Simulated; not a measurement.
# O10RbP3Sr2, a composed functional: a self-consistent calculation at fixed positions

Program: an electronic-structure code (development build), plane waves with its own PAW datasets. The cell is a known structure type with other elements put in, then strained and with its atoms displaced. It was generated, and needn't be a real material.

## Input

Lengths are in Å, energies in eV and positions fractional. Keys for the starting density, mixing and convergence are left out.

```yaml
crystal:
  lattice:
    - [3.956935, -0.053462, -0.02662]
    - [-0.053462, 3.949099, 0.009437]
    - [-0.104386, 0.037007, 15.003038]
  atoms:
    - { symbol: O, position: [0.003164, 0.4934, 0.265396] }
    - { symbol: O, position: [0.507728, 0.994616, 0.263875] }
    - { symbol: O, position: [0.993983, 0.4968, 0.732481] }
    - { symbol: O, position: [0.494795, 0.005103, 0.736849] }
    - { symbol: O, position: [0.9986, 0.996184, 0.401638] }
    - { symbol: O, position: [0.006333, 0.995564, 0.601732] }
    - { symbol: Rb, position: [0.499068, 0.492369, 0.498926] }
    - { symbol: O, position: [0.000192, 0.506565, 0.999678] }
    - { symbol: O, position: [0.493565, 0.995089, 0.000768] }
    - { symbol: P, position: [0.014044, 0.007207, 0.001882] }
    - { symbol: P, position: [0.9984, 0.989039, 0.290681] }
    - { symbol: P, position: [0.994854, 0.005091, 0.709994] }
    - { symbol: Sr, position: [0.502511, 0.496571, 0.147262] }
    - { symbol: Sr, position: [0.495103, 0.515069, 0.854509] }
    - { symbol: O, position: [0.00137, 0.996299, 0.128308] }
    - { symbol: O, position: [0.002614, 0.000508, 0.87048] }
kpoints:
  mp_grid: { grid: [5, 5, 2], shift: [0.0, 0.0, 0.5] }
magnetization:
  spin_polarized: false
scf:
  occupations: { method: fermi_dirac }
  lower_state_search: "off"
hamiltonian:
  pseudopotentials: { kind: paw }
  xc: { exchange: { b88: 0.54, pbe: 0.46 }, correlation: pbe }
basis:
  ecutwfc: 420
```

## Result

- Free energy: -18330.5248 eV per cell, -1145.6578 eV per atom (its zero depends on the PAW datasets)
- Energy extrapolated to zero smearing: -18330.3959 eV per cell
- Valence electrons: 104
- k-points at the start of the run: 25
- Spin: not polarised

Electrons near each atom are the smooth valence density's integral over a sphere (radii in Å: O 0.95, Rb 1.40, P 1.39, Sr 1.40). The spheres may overlap, only waves up to 11 Å⁻¹ are summed, and the values aren't ionic charges.

| Atom | Electrons |
|---|---|
| O 1 | 5.56 |
| O 2 | 5.56 |
| O 3 | 5.55 |
| O 4 | 5.55 |
| O 5 | 5.64 |
| O 6 | 5.67 |
| Rb 7 | 7.44 |
| O 8 | 5.60 |
| O 9 | 5.61 |
| P 10 | 5.10 |
| P 11 | 5.27 |
| P 12 | 5.44 |
| Sr 13 | 8.02 |
| Sr 14 | 8.02 |
| O 15 | 5.56 |
| O 16 | 5.53 |

Long-wave Fourier components of the smooth valence density, as its integral over the cell times exp(-iG·r), in electrons:

| h k l | d, Å | Re | Im |
|---|---|---|---|
| 0 0 1 | 15.002 | 13.5 | -0.06 |
| 0 0 2 | 7.501 | -7.98 | -0.12 |
| 0 0 3 | 5.001 | -0.21 | -0.25 |
| 1 0 0 | 3.956 | 9.85 | -0.57 |
| 0 1 0 | 3.948 | 9.89 | 0.59 |
| 1 0 -1 | 3.838 | -2.62 | -0.63 |
| 0 1 1 | 3.822 | -1.78 | 0.81 |
| 0 1 -1 | 3.814 | -1.74 | 0.49 |
| 1 0 1 | 3.812 | -1.68 | -0.27 |
| 0 0 4 | 3.751 | 10.1 | 0.54 |
| 1 0 -2 | 3.519 | -0.94 | -0.38 |
| 0 1 2 | 3.500 | -1.59 | 0.15 |
| 0 1 -2 | 3.487 | -0.38 | 0.30 |
| 1 0 2 | 3.479 | -0.78 | -0.96 |

This state isn't known to be the ground state.
